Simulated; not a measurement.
# F6PtZn, r2SCAN: a self-consistent calculation at fixed positions

Program: an electronic-structure code (development build), plane waves with its own PAW datasets. The cell is a slab in vacuum. It was generated, and needn't be a real material.

## Input

Lengths are in Å, energies in eV and positions fractional. Keys for the starting density, mixing and convergence are left out.

```yaml
crystal:
  lattice:
    - [4.955812, 0.0, 0.0]
    - [-2.392957, 4.356992, 0.0]
    - [0.0, 0.0, 13.48939]
  atoms:
    - { symbol: F, position: [0.961531, 0.448929, 0.312462] }
    - { symbol: F, position: [0.592828, 0.673205, 0.31011] }
    - { symbol: F, position: [0.337381, 0.075906, 0.313514] }
    - { symbol: F, position: [0.616459, 0.965144, 0.133157] }
    - { symbol: F, position: [0.984545, 0.775851, 0.128663] }
    - { symbol: F, position: [0.251391, 0.398594, 0.125354] }
    - { symbol: Pt, position: [0.956989, 0.0116, 0.03961] }
    - { symbol: Zn, position: [0.283849, 0.71163, 0.234706] }
kpoints:
  mp_grid: { grid: [4, 4, 1], shift: [0.0, 0.5, 0.0] }
magnetization:
  spin_polarized: false
scf:
  occupations: { method: gaussian, width: 0.2938 }
  lower_state_search: "off"
hamiltonian:
  pseudopotentials: { kind: paw }
  xc: r2scan
basis:
  ecutwfc: 500
```

## Result

- Free energy: -20708.5849 eV per cell, -2588.5731 eV per atom (its zero depends on the PAW datasets)
- Energy extrapolated to zero smearing: -20708.3918 eV per cell
- Valence electrons: 72
- k-points at the start of the run: 8
- Spin: not polarised

Electrons near each atom are the smooth valence density's integral over a sphere (radii in Å: F 0.96, Pt 1.40, Zn 1.40). The spheres may overlap, only waves up to 11 Å⁻¹ are summed, and the values aren't ionic charges.

| Atom | Electrons |
|---|---|
| F 1 | 6.57 |
| F 2 | 6.52 |
| F 3 | 6.50 |
| F 4 | 6.68 |
| F 5 | 6.84 |
| F 6 | 6.65 |
| Pt 7 | 17.15 |
| Zn 8 | 11.73 |

Long-wave Fourier components of the smooth valence density, as its integral over the cell times exp(-iG·r), in electrons:

| h k l | d, Å | Re | Im |
|---|---|---|---|
| 0 0 1 | 13.489 | 24.1 | -50.4 |
| 0 0 2 | 6.745 | -12.0 | -15.6 |
| 0 0 3 | 4.497 | 10.5 | -5.19 |
| 0 1 0 | 4.357 | 10.1 | 12.8 |
| 1 0 0 | 4.344 | 10.1 | -7.62 |
| 1 -1 0 | 4.272 | 4.76 | 10.1 |
| 0 1 1 | 4.146 | 27.3 | 2.66 |
| 0 1 -1 | 4.146 | 2.80 | 1.98 |
| 1 0 1 | 4.135 | 4.59 | 1.65 |
| 1 0 -1 | 4.135 | 23.6 | 1.48 |
| 1 -1 1 | 4.072 | 18.9 | 13.9 |
| 1 -1 -1 | 4.072 | 7.40 | 3.24 |
| 0 1 2 | 3.660 | 19.1 | -19.7 |
| 0 1 -2 | 3.660 | 10.4 | -0.80 |

This state isn't known to be the ground state.
